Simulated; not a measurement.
# C2H4Cl2F2, PBE: a self-consistent calculation at fixed positions

Program: an electronic-structure code (development build), plane waves with its own PAW datasets. The cell is strained, with displaced atoms. It was generated, and needn't be a real material.

## Input

Lengths are in Å, energies in eV and positions fractional. Keys for the starting density, mixing and convergence are left out.

```yaml
crystal:
  lattice:
    - [6.958368, 0.008001, 0.013148]
    - [0.004904, 4.255324, 0.002082]
    - [-1.603468, 0.00054, 4.891243]
  atoms:
    - { symbol: C, position: [0.190351, 0.859398, 0.346379] }
    - { symbol: C, position: [0.802075, 0.363149, 0.649079] }
    - { symbol: H, position: [0.146462, 0.623879, 0.291045] }
    - { symbol: H, position: [0.857599, 0.098519, 0.714353] }
    - { symbol: H, position: [0.275419, 0.8956, 0.583556] }
    - { symbol: H, position: [0.742202, 0.395699, 0.43246] }
    - { symbol: Cl, position: [0.358739, 0.003408, 0.167056] }
    - { symbol: Cl, position: [0.631545, 0.512851, 0.82898] }
    - { symbol: F, position: [0.012251, 0.033808, 0.251996] }
    - { symbol: F, position: [0.985819, 0.531778, 0.733044] }
kpoints:
  mp_grid: { grid: [3, 4, 4], shift: [0.0, 0.5, 0.0] }
magnetization:
  spin_polarized: false
scf:
  occupations: { method: fermi_dirac }
  lower_state_search: "off"
hamiltonian:
  pseudopotentials: { kind: paw }
  xc: pbe
basis:
  ecutwfc: 420
```

## Result

- Free energy: -4341.2023 eV per cell, -434.1202 eV per atom (its zero depends on the PAW datasets)
- Energy extrapolated to zero smearing: -4341.2023 eV per cell
- Valence electrons: 40
- k-points at the start of the run: 24
- Spin: not polarised

Electrons near each atom are the smooth valence density's integral over a sphere (radii in Å: C 1.06, H 0.66, Cl 1.28, F 0.96). The spheres may overlap, only waves up to 11 Å⁻¹ are summed, and the values aren't ionic charges.

| Atom | Electrons |
|---|---|
| C 1 | 4.56 |
| C 2 | 4.45 |
| H 3 | 0.92 |
| H 4 | 0.75 |
| H 5 | 0.76 |
| H 6 | 0.90 |
| Cl 7 | 6.31 |
| Cl 8 | 6.27 |
| F 9 | 6.80 |
| F 10 | 6.78 |

Long-wave Fourier components of the smooth valence density, as its integral over the cell times exp(-iG·r), in electrons:

| h k l | d, Å | Re | Im |
|---|---|---|---|
| 1 0 0 | 6.616 | 8.61 | -0.12 |
| 0 0 1 | 4.894 | -1.00 | 0.05 |
| 1 0 -1 | 4.690 | 7.77 | 0.07 |
| 0 1 0 | 4.255 | 0.03 | 0.35 |
| 1 1 0 | 3.583 | 5.02 | -10.8 |
| 1 -1 0 | 3.575 | -4.58 | -10.5 |
| 1 0 1 | 3.456 | -14.9 | -0.64 |
| 2 0 0 | 3.308 | 4.62 | 0.02 |
| 2 0 -1 | 3.247 | 0.98 | -0.33 |
| 0 1 1 | 3.213 | 1.51 | -18.4 |
| 0 1 -1 | 3.210 | -0.13 | 18.4 |
| 1 1 -1 | 3.153 | -1.90 | 6.46 |
| 1 -1 -1 | 3.150 | 3.05 | 6.41 |
| 1 1 1 | 2.685 | -2.67 | -7.10 |

This state isn't known to be the ground state.
